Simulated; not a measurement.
# Mg2Gd2, PBE: a self-consistent calculation at fixed positions

Program: an electronic-structure code (development build), plane waves with its own PAW datasets. The cell matches entry 1522527 of the Crystallography Open Database, at 1.040 times its volume per atom.

## Input

Lengths are in Å, energies in eV and positions fractional. Keys for the starting density, mixing and convergence are left out.

```yaml
crystal:
  lattice:
    - [3.87491248, 0.0, 3.87491248]
    - [0.0, 3.87491248, 0.0]
    - [3.87491248, 0.0, -3.87491248]
  atoms:
    - { symbol: Mg, position: [0.0, 0.5, 0.5] }
    - { symbol: Mg, position: [0.5, 0.5, 0.0] }
    - { symbol: Gd, position: [0.0, 0.0, 0.0] }
    - { symbol: Gd, position: [0.5, 0.0, 0.5] }
kpoints:
  mp_grid: { grid: [4, 5, 4], shift: [0.0, 0.0, 0.0] }
magnetization:
  spin_polarized: true
scf:
  occupations: { method: fermi_dirac }
hamiltonian:
  pseudopotentials: { kind: paw }
  xc: pbe
basis:
  ecutwfc: 420
```

## Result

- Free energy: -22512.5351 eV per cell, -5628.1338 eV per atom (its zero depends on the PAW datasets)
- Energy extrapolated to zero smearing: -22512.4400 eV per cell
- Valence electrons: 56
- k-points at the start of the run: 18
- Spin: collinear
- Total spin moment of the cell: about 15.1 μB

Electrons near each atom are the smooth valence density's integral over a sphere (radii in Å: Mg 1.40, Gd 1.40). The spheres may overlap, only waves up to 11 Å⁻¹ are summed, and the values aren't ionic charges. The spin moments are the program's own, from other spheres that don't overlap.

| Atom | Electrons | Spin moment, μB |
|---|---|---|
| Mg 1 | 8.94 | 0.04 |
| Mg 2 | 8.94 | 0.04 |
| Gd 3 | 15.66 | 7.16 |
| Gd 4 | 15.66 | 7.16 |

Long-wave Fourier components of the smooth valence density, as its integral over the cell times exp(-iG·r), in electrons:

| h k l | d, Å | Re | Im |
|---|---|---|---|
| 0 1 0 | 3.875 | 9.17 | 0.00 |
| 1 0 1 | 3.875 | 9.19 | 0.00 |
| 1 0 -1 | 3.875 | 9.19 | 0.00 |
| 0 0 2 | 2.740 | 32.6 | 0.00 |
| 1 1 1 | 2.740 | 32.6 | 0.00 |
| 1 1 -1 | 2.740 | 32.6 | 0.00 |
| 1 -1 1 | 2.740 | 32.6 | 0.00 |
| 1 -1 -1 | 2.740 | 32.6 | 0.00 |
| 2 0 0 | 2.740 | 32.6 | 0.00 |
| 0 1 2 | 2.237 | 3.25 | 0.00 |
| 0 1 -2 | 2.237 | 3.25 | 0.00 |
| 2 1 0 | 2.237 | 3.25 | 0.00 |
| 2 -1 0 | 2.237 | 3.25 | 0.00 |
| 0 2 0 | 1.938 | 23.9 | 0.00 |

This state isn't known to be the ground state.
